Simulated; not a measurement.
# I2Sb2Se4Mn2, r2SCAN: a self-consistent calculation at fixed positions

Program: an electronic-structure code (development build), plane waves with its own PAW datasets. The cell is a slab in vacuum. It was generated, and needn't be a real material.

## Input

Lengths are in Å, energies in eV and positions fractional. Keys for the starting density, mixing and convergence are left out.

```yaml
crystal:
  lattice:
    - [4.023714, 0.0, 0.0]
    - [-1.956131, 6.699689, 0.0]
    - [0.0, 0.0, 21.754704]
  atoms:
    - { symbol: I, position: [0.354908, 0.72901, 0.042822] }
    - { symbol: I, position: [0.639135, 0.290307, 0.104208] }
    - { symbol: Sb, position: [0.244273, 0.598969, 0.219076] }
    - { symbol: Sb, position: [0.649396, 0.40328, 0.383875] }
    - { symbol: Se, position: [0.998445, 0.125713, 0.411519] }
    - { symbol: Se, position: [0.890027, 0.851367, 0.19392] }
    - { symbol: Se, position: [0.313534, 0.720821, 0.336163] }
    - { symbol: Se, position: [0.614878, 0.274813, 0.280644] }
    - { symbol: Mn, position: [0.963686, 0.989471, 0.301571] }
    - { symbol: Mn, position: [0.960464, 0.998676, 0.071301] }
kpoints:
  mp_grid: { grid: [5, 3, 1], shift: [0.5, 0.0, 0.0] }
magnetization:
  spin_polarized: false
scf:
  occupations: { method: gaussian, width: 0.1334 }
  lower_state_search: "off"
hamiltonian:
  pseudopotentials: { kind: paw }
  xc: r2scan
basis:
  ecutwfc: 500
```

## Result

- Free energy: -57772.4599 eV per cell, -5777.2460 eV per atom (its zero depends on the PAW datasets)
- Energy extrapolated to zero smearing: -57772.3699 eV per cell
- Valence electrons: 158
- k-points at the start of the run: 8
- Spin: not polarised

Electrons near each atom are the smooth valence density's integral over a sphere (radii in Å: I 1.40, Sb 1.40, Se 1.40, Mn 1.40). The spheres may overlap, only waves up to 11 Å⁻¹ are summed, and the values aren't ionic charges.

| Atom | Electrons |
|---|---|
| I 1 | 15.09 |
| I 2 | 15.08 |
| Sb 3 | 12.91 |
| Sb 4 | 13.00 |
| Se 5 | 14.94 |
| Se 6 | 15.04 |
| Se 7 | 14.97 |
| Se 8 | 15.09 |
| Mn 9 | 14.08 |
| Mn 10 | 13.94 |

Long-wave Fourier components of the smooth valence density, as its integral over the cell times exp(-iG·r), in electrons:

| h k l | d, Å | Re | Im |
|---|---|---|---|
| 0 0 1 | 21.755 | 10.8 | -112 |
| 0 0 2 | 10.877 | -22.4 | 5.49 |
| 0 0 3 | 7.252 | 31.1 | -26.6 |
| 0 1 0 | 6.700 | 14.4 | 2.78 |
| 0 1 1 | 6.403 | 7.02 | 10.2 |
| 0 1 -1 | 6.403 | 2.83 | 25.4 |
| 0 1 2 | 5.705 | 17.2 | -9.91 |
| 0 1 -2 | 5.705 | -7.91 | -2.24 |
| 0 0 4 | 5.439 | -12.3 | -30.2 |
| 0 1 3 | 4.921 | -13.8 | -4.94 |
| 0 1 -3 | 4.921 | 20.4 | 11.3 |
| 0 0 5 | 4.351 | -2.23 | -18.6 |
| 0 1 4 | 4.223 | 2.07 | 7.95 |
| 0 1 -4 | 4.223 | -0.91 | 29.2 |

This state isn't known to be the ground state.
